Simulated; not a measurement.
# Si2Pt2Th, PBE: a self-consistent calculation at fixed positions

Program: an electronic-structure code (development build), plane waves with its own PAW datasets. The cell is strained, with displaced atoms. It was generated, and needn't be a real material.

## Input

Lengths are in Å, energies in eV and positions fractional. Keys for the starting density, mixing and convergence are left out.

```yaml
crystal:
  lattice:
    - [0.041947, 4.387089, -0.109771]
    - [4.419476, 0.041947, -0.037299]
    - [2.273595, 2.340725, -5.158896]
  atoms:
    - { symbol: Si, position: [0.382077, 0.371513, 0.250342] }
    - { symbol: Si, position: [0.614024, 0.614027, 0.757503] }
    - { symbol: Pt, position: [0.749519, 0.244881, 0.504732] }
    - { symbol: Pt, position: [0.247423, 0.758341, 0.49662] }
    - { symbol: Th, position: [0.991777, 0.99404, 0.00351] }
kpoints:
  mp_grid: { grid: [5, 5, 4], shift: [0.5, 0.5, 0.5] }
magnetization:
  spin_polarized: false
scf:
  occupations: { method: fermi_dirac, width: 0.0474 }
  lower_state_search: "off"
hamiltonian:
  pseudopotentials: { kind: paw }
  xc: pbe
basis:
  ecutwfc: 420
```

## Result

- Free energy: -39556.1100 eV per cell, -7911.2220 eV per atom (its zero depends on the PAW datasets)
- Energy extrapolated to zero smearing: -39556.1018 eV per cell
- Valence electrons: 56
- k-points at the start of the run: 50
- Spin: not polarised

Electrons near each atom are the smooth valence density's integral over a sphere (radii in Å: Si 1.40, Pt 1.40, Th 1.40). The spheres may overlap, only waves up to 11 Å⁻¹ are summed, and the values aren't ionic charges.

| Atom | Electrons |
|---|---|
| Si 1 | 3.53 |
| Si 2 | 3.49 |
| Pt 3 | 17.06 |
| Pt 4 | 17.06 |
| Th 5 | 8.42 |

Long-wave Fourier components of the smooth valence density, as its integral over the cell times exp(-iG·r), in electrons:

| h k l | d, Å | Re | Im |
|---|---|---|---|
| 0 0 1 | 5.080 | -22.0 | -0.05 |
| 1 0 1 | 4.099 | 2.56 | 0.22 |
| 0 1 1 | 4.076 | 2.86 | 0.04 |
| 0 1 0 | 4.028 | 4.35 | 0.09 |
| 1 0 0 | 3.953 | 3.22 | 0.28 |
| 1 1 1 | 3.141 | -16.2 | 0.47 |
| 1 -1 0 | 3.083 | -16.1 | -0.47 |
| 1 0 2 | 2.747 | 5.33 | -0.02 |
| 1 1 2 | 2.729 | 22.7 | -0.05 |
| 0 1 2 | 2.709 | 3.78 | -0.02 |
| 0 1 -1 | 2.667 | 2.41 | 0.24 |
| 1 -1 1 | 2.664 | 22.0 | 0.28 |
| 1 0 -1 | 2.618 | 3.82 | 0.23 |
| 1 1 0 | 2.617 | 21.6 | 0.23 |

This state isn't known to be the ground state.
